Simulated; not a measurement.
# Al2Si2Na2, a composed functional: a self-consistent calculation at fixed positions

Program: an electronic-structure code (development build), plane waves with its own PAW datasets. The cell matches entry 7221265 of the Crystallography Open Database, at 1.023 times its volume per atom.

## Input

Lengths are in Å, energies in eV and positions fractional. Keys for the starting density, mixing and convergence are left out.

```yaml
crystal:
  lattice:
    - [4.166827, 0.0, 0.0]
    - [0.0, 4.166827, 0.0]
    - [0.0, 0.0, 7.435796]
  atoms:
    - { symbol: Al, position: [0.75, 0.25, 0.0] }
    - { symbol: Al, position: [0.25, 0.75, 0.0] }
    - { symbol: Si, position: [0.25, 0.25, 0.223] }
    - { symbol: Si, position: [0.75, 0.75, 0.777] }
    - { symbol: Na, position: [0.25, 0.25, 0.622] }
    - { symbol: Na, position: [0.75, 0.75, 0.378] }
kpoints:
  mp_grid: { grid: [4, 4, 3], shift: [0.5, 0.5, 0.5] }
magnetization:
  spin_polarized: false
scf:
  occupations: { method: fermi_dirac, width: 0.0384 }
  lower_state_search: "off"
hamiltonian:
  pseudopotentials: { kind: paw }
  xc: { exchange: { slater: 0.2, b88: 0.8 }, correlation: pbe }
basis:
  ecutwfc: 420
```

## Result

- Free energy: -5287.4206 eV per cell, -881.2368 eV per atom (its zero depends on the PAW datasets)
- Energy extrapolated to zero smearing: -5287.4206 eV per cell
- Valence electrons: 32
- k-points at the start of the run: 6
- Spin: not polarised

Electrons near each atom are the smooth valence density's integral over a sphere (radii in Å: Al 1.40, Si 1.40, Na 1.40). The spheres may overlap, only waves up to 11 Å⁻¹ are summed, and the values aren't ionic charges.

| Atom | Electrons |
|---|---|
| Al 1 | 2.02 |
| Al 2 | 2.02 |
| Si 3 | 3.22 |
| Si 4 | 3.22 |
| Na 5 | 8.27 |
| Na 6 | 8.27 |

Long-wave Fourier components of the smooth valence density, as its integral over the cell times exp(-iG·r), in electrons:

| h k l | d, Å | Re | Im |
|---|---|---|---|
| 0 0 1 | 7.436 | -6.31 | 0.00 |
| 0 0 2 | 3.718 | -0.98 | 0.00 |
| 0 1 1 | 3.635 | 6.45 | 0.00 |
| 0 1 -1 | 3.635 | -6.45 | 0.00 |
| 1 0 1 | 3.635 | 6.45 | 0.00 |
| 1 0 -1 | 3.635 | -6.45 | 0.00 |
| 1 1 0 | 2.946 | -14.4 | 0.00 |
| 1 -1 0 | 2.946 | 14.4 | 0.00 |
| 0 1 2 | 2.774 | -13.4 | 0.00 |
| 0 1 -2 | 2.774 | 13.4 | 0.00 |
| 1 0 2 | 2.774 | -13.4 | 0.00 |
| 1 0 -2 | 2.774 | 13.4 | 0.00 |
| 1 1 1 | 2.739 | 9.54 | 0.00 |
| 1 1 -1 | 2.739 | 9.54 | 0.00 |

This state isn't known to be the ground state.
